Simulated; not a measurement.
# Cu2Br6Sc2F2, r2SCAN: a self-consistent calculation at fixed positions

Program: an electronic-structure code (development build), plane waves with its own PAW datasets. The cell is disordered. It was generated, and needn't be a real material.

## Input

Lengths are in Å, energies in eV and positions fractional. Keys for the starting density, mixing and convergence are left out.

```yaml
crystal:
  lattice:
    - [7.153753, -1.034321, -0.279259]
    - [-0.772756, 6.848938, -0.240088]
    - [0.039909, -0.340349, 6.842805]
  atoms:
    - { symbol: Cu, position: [0.121534, 0.739346, 0.431712] }
    - { symbol: Cu, position: [0.06563, 0.581282, 0.850846] }
    - { symbol: Br, position: [0.091191, 0.285307, 0.430516] }
    - { symbol: Br, position: [0.923346, 0.900618, 0.102598] }
    - { symbol: Br, position: [0.851247, 0.010604, 0.694019] }
    - { symbol: Br, position: [0.522653, 0.964678, 0.318475] }
    - { symbol: Sc, position: [0.495948, 0.589928, 0.638557] }
    - { symbol: Sc, position: [0.307807, 0.112057, 0.860042] }
    - { symbol: Br, position: [0.363556, 0.534181, 0.160603] }
    - { symbol: Br, position: [0.698855, 0.352786, 0.151471] }
    - { symbol: F, position: [0.603047, 0.913506, 0.951739] }
    - { symbol: F, position: [0.014983, 0.275806, 0.064947] }
kpoints:
  mp_grid: { grid: [3, 3, 3], shift: [0.5, 0.0, 0.0] }
magnetization:
  spin_polarized: false
scf:
  occupations: { method: fermi_dirac, width: 0.0399 }
  lower_state_search: "off"
hamiltonian:
  pseudopotentials: { kind: paw }
  xc: r2scan
basis:
  ecutwfc: 500
```

## Result

- Free energy: -35914.6162 eV per cell, -2992.8847 eV per atom (its zero depends on the PAW datasets)
- Energy extrapolated to zero smearing: -35914.5742 eV per cell
- Valence electrons: 116
- k-points at the start of the run: 14
- Spin: not polarised

Electrons near each atom are the smooth valence density's integral over a sphere (radii in Å: Cu 1.40, Br 1.40, Sc 1.40, F 0.96). The spheres may overlap, only waves up to 11 Å⁻¹ are summed, and the values aren't ionic charges.

| Atom | Electrons |
|---|---|
| Cu 1 | 17.84 |
| Cu 2 | 17.83 |
| Br 3 | 5.88 |
| Br 4 | 5.92 |
| Br 5 | 5.91 |
| Br 6 | 5.92 |
| Sc 7 | 8.98 |
| Sc 8 | 8.94 |
| Br 9 | 5.95 |
| Br 10 | 5.89 |
| F 11 | 6.62 |
| F 12 | 6.62 |

Long-wave Fourier components of the smooth valence density, as its integral over the cell times exp(-iG·r), in electrons:

| h k l | d, Å | Re | Im |
|---|---|---|---|
| 1 0 0 | 6.993 | 20.2 | -18.8 |
| 0 0 1 | 6.819 | 8.47 | 4.76 |
| 0 1 0 | 6.645 | -6.87 | 17.5 |
| 1 -1 0 | 5.578 | -18.3 | 7.23 |
| 1 0 -1 | 5.005 | -2.60 | 6.74 |
| 0 1 -1 | 5.000 | 4.96 | -9.80 |
| 1 0 1 | 4.767 | 3.79 | 10.2 |
| 0 1 1 | 4.549 | -2.66 | -19.5 |
| 1 -1 1 | 4.405 | -1.70 | 7.74 |
| 1 1 0 | 4.301 | -2.13 | 18.0 |
| 1 -1 -1 | 4.235 | 0.00 | 5.36 |
| 1 1 -1 | 3.797 | -17.7 | 9.43 |
| 1 1 1 | 3.497 | -24.7 | -16.0 |
| 2 0 0 | 3.496 | 22.8 | -25.1 |

This state isn't known to be the ground state.
